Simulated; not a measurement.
# Mg16Tl15Sb, PBE: a self-consistent calculation at fixed positions

Program: an electronic-structure code (development build), plane waves with its own PAW datasets. The cell is a crystal's, with a point defect. It was generated, and needn't be a real material.

## Input

Lengths are in Å, energies in eV and positions fractional. Keys for the starting density, mixing and convergence are left out.

```yaml
crystal:
  lattice:
    - [7.234998, 3.62204, -0.013288]
    - [-7.245215, 7.237937, 7.300199]
    - [-0.027859, -3.592898, 7.246269]
  atoms:
    - { symbol: Mg, position: [0.998943, 0.997949, 0.99987] }
    - { symbol: Mg, position: [0.246726, 0.249932, 0.749744] }
    - { symbol: Mg, position: [0.492668, 0.490526, 0.493232] }
    - { symbol: Mg, position: [0.751258, 0.74618, 0.256174] }
    - { symbol: Mg, position: [0.498896, 0.003881, 0.497487] }
    - { symbol: Mg, position: [0.626255, 0.124245, 0.882422] }
    - { symbol: Mg, position: [0.759243, 0.246858, 0.25952] }
    - { symbol: Mg, position: [0.869741, 0.366185, 0.630486] }
    - { symbol: Mg, position: [0.004029, 0.500459, 0.996794] }
    - { symbol: Mg, position: [0.119876, 0.619211, 0.363876] }
    - { symbol: Mg, position: [0.263268, 0.747999, 0.748246] }
    - { symbol: Mg, position: [0.365106, 0.869787, 0.127373] }
    - { symbol: Mg, position: [0.129582, 0.126796, 0.386138] }
    - { symbol: Mg, position: [0.37368, 0.379107, 0.11571] }
    - { symbol: Mg, position: [0.62869, 0.629988, 0.875831] }
    - { symbol: Mg, position: [0.874722, 0.873268, 0.631847] }
    - { symbol: Tl, position: [0.370034, 0.11953, 0.137322] }
    - { symbol: Tl, position: [0.63295, 0.374782, 0.87432] }
    - { symbol: Tl, position: [0.879624, 0.625156, 0.63073] }
    - { symbol: Tl, position: [0.120311, 0.873606, 0.374821] }
    - { symbol: Tl, position: [0.759673, 0.001582, 0.250871] }
    - { symbol: Tl, position: [0.868698, 0.121536, 0.626959] }
    - { symbol: Tl, position: [0.998905, 0.25439, 0.002127] }
    - { symbol: Tl, position: [0.12918, 0.382078, 0.365959] }
    - { symbol: Tl, position: [0.247703, 0.500511, 0.749771] }
    - { symbol: Tl, position: [0.383482, 0.6334, 0.126124] }
    - { symbol: Tl, position: [0.505839, 0.752137, 0.497809] }
    - { symbol: Tl, position: [0.626026, 0.873657, 0.88408] }
    - { symbol: Tl, position: [0.259948, 0.000839, 0.750417] }
    - { symbol: Tl, position: [0.500645, 0.245625, 0.503539] }
    - { symbol: Sb, position: [0.743542, 0.49823, 0.251605] }
    - { symbol: Tl, position: [0.999985, 0.745692, 0.989273] }
kpoints:
  mp_grid: { grid: [3, 2, 3], shift: [0.0, 0.0, 0.0] }
magnetization:
  spin_polarized: false
scf:
  occupations: { method: fermi_dirac, width: 0.1331 }
  lower_state_search: "off"
hamiltonian:
  pseudopotentials: { kind: paw }
  xc: pbe
basis:
  ecutwfc: 420
```

## Result

- Free energy: -208928.8034 eV per cell, -6529.0251 eV per atom (its zero depends on the PAW datasets)
- Energy extrapolated to zero smearing: -208928.4067 eV per cell
- Valence electrons: 370
- k-points at the start of the run: 10
- Spin: not polarised

Electrons near each atom are the smooth valence density's integral over a sphere (radii in Å: Mg 1.40, Tl 1.40, Sb 1.40). The spheres may overlap, only waves up to 11 Å⁻¹ are summed, and the values aren't ionic charges.

| Atom | Electrons |
|---|---|
| Mg 1 | 8.80 |
| Mg 2 | 8.78 |
| Mg 3 | 8.81 |
| Mg 4 | 8.82 |
| Mg 5 | 8.83 |
| Mg 6 | 8.81 |
| Mg 7 | 8.81 |
| Mg 8 | 8.81 |
| Mg 9 | 8.83 |
| Mg 10 | 8.81 |
| Mg 11 | 8.82 |
| Mg 12 | 8.82 |
| Mg 13 | 8.81 |
| Mg 14 | 8.80 |
| Mg 15 | 8.81 |
| Mg 16 | 8.82 |
| Tl 17 | 11.37 |
| Tl 18 | 11.37 |
| Tl 19 | 11.37 |
| Tl 20 | 11.38 |
| Tl 21 | 11.37 |
| Tl 22 | 11.39 |
| Tl 23 | 11.39 |
| Tl 24 | 11.39 |
| Tl 25 | 11.38 |
| Tl 26 | 11.39 |
| Tl 27 | 11.37 |
| Tl 28 | 11.39 |
| Tl 29 | 11.38 |
| Tl 30 | 11.39 |
| Sb 31 | 13.12 |
| Tl 32 | 11.38 |

Long-wave Fourier components of the smooth valence density, as its integral over the cell times exp(-iG·r), in electrons:

| h k l | d, Å | Re | Im |
|---|---|---|---|
| 0 1 0 | 11.835 | -2.01 | 0.55 |
| 1 0 0 | 7.734 | 0.34 | 2.64 |
| 0 0 1 | 7.714 | 0.52 | -2.28 |
| 0 1 1 | 7.256 | -1.54 | 4.94 |
| 1 -1 0 | 7.231 | -1.56 | -0.48 |
| 1 -1 -1 | 6.186 | 0.17 | 3.20 |
| 0 2 0 | 5.918 | 1.26 | -0.61 |
| 1 1 0 | 5.915 | -0.61 | -1.90 |
| 1 0 -1 | 5.905 | 1.03 | -0.36 |
| 0 1 -1 | 5.883 | -1.96 | 0.27 |
| 0 2 1 | 5.311 | -0.83 | -3.03 |
| 1 -2 0 | 5.284 | 0.26 | -1.12 |
| 1 -2 -1 | 5.138 | -1.93 | -0.14 |
| 1 0 1 | 5.105 | 2.01 | 0.48 |

This state isn't known to be the ground state.
